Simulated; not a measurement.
# CeO3V, revPBE0: a self-consistent calculation at fixed positions

Program: an electronic-structure code (development build), plane waves with its own PAW datasets. The cell matches entry 4124857 of the Crystallography Open Database, at 1.046 times its volume per atom.

## Input

Lengths are in Å, energies in eV and positions fractional. Keys for the starting density, mixing and convergence are left out.

```yaml
crystal:
  lattice:
    - [3.959119, 0.0, 0.0]
    - [0.0, 3.959119, 0.0]
    - [0.0, 0.0, 3.959119]
  atoms:
    - { symbol: Ce, position: [0.0, 0.0, 0.0], spin: 1.0 }
    - { symbol: O, position: [0.5, 0.5, 0.0] }
    - { symbol: O, position: [0.0, 0.5, 0.5] }
    - { symbol: O, position: [0.5, 0.0, 0.5] }
    - { symbol: V, position: [0.5, 0.5, 0.5], spin: 2.0 }
kpoints:
  mp_grid: { grid: [5, 5, 5], shift: [0, 0, 0] }
magnetization:
  spin_polarized: true
scf:
  occupations: { method: fermi_dirac, width: 0.1168 }
hamiltonian:
  pseudopotentials: { kind: paw }
  xc: revpbe0
basis:
  ecutwfc: 420
```

## Result

- Free energy: -11209.1965 eV per cell, -2241.8393 eV per atom (its zero depends on the PAW datasets)
- Energy extrapolated to zero smearing: -11209.1965 eV per cell
- Valence electrons: 43
- k-points at the start of the run: 10
- Spin: collinear
- Total spin moment of the cell: about 3.0 μB

Electrons near each atom are the smooth valence density's integral over a sphere (radii in Å: Ce 1.40, O 0.95, V 1.40). The spheres may overlap, only waves up to 11 Å⁻¹ are summed, and the values aren't ionic charges. The spin moments are the program's own, from other spheres that don't overlap.

| Atom | Electrons | Spin moment, μB |
|---|---|---|
| Ce 1 | 9.07 | 1.00 |
| O 2 | 5.76 | 0.01 |
| O 3 | 5.76 | 0.01 |
| O 4 | 5.76 | 0.01 |
| V 5 | 13.06 | 1.50 |

Long-wave Fourier components of the smooth valence density, as the integral over the cell of the density times exp(-iG·r), in electrons:

| h k l | d, Å | Re | Im |
|---|---|---|---|
| 0 0 1 | 3.959 | -8.37 | 0.00 |
| 0 1 0 | 3.959 | -8.37 | 0.00 |
| 1 0 0 | 3.959 | -8.37 | 0.00 |
| 0 1 1 | 2.800 | 7.48 | 0.00 |
| 0 1 -1 | 2.800 | 7.57 | 0.00 |
| 1 0 1 | 2.800 | 7.48 | 0.00 |
| 1 0 -1 | 2.800 | 7.57 | 0.00 |
| 1 1 0 | 2.800 | 7.57 | 0.00 |
| 1 -1 0 | 2.800 | 7.48 | 0.00 |
| 1 1 1 | 2.286 | 6.78 | 0.00 |
| 1 1 -1 | 2.286 | 6.71 | 0.00 |
| 1 -1 1 | 2.286 | 6.78 | 0.00 |
| 1 -1 -1 | 2.286 | 6.78 | 0.00 |
| 0 0 2 | 1.980 | 16.1 | 0.00 |

This state isn't known to be the ground state. A hybrid can settle in a wrong state on a partly filled d or f shell, so these values are doubtful.
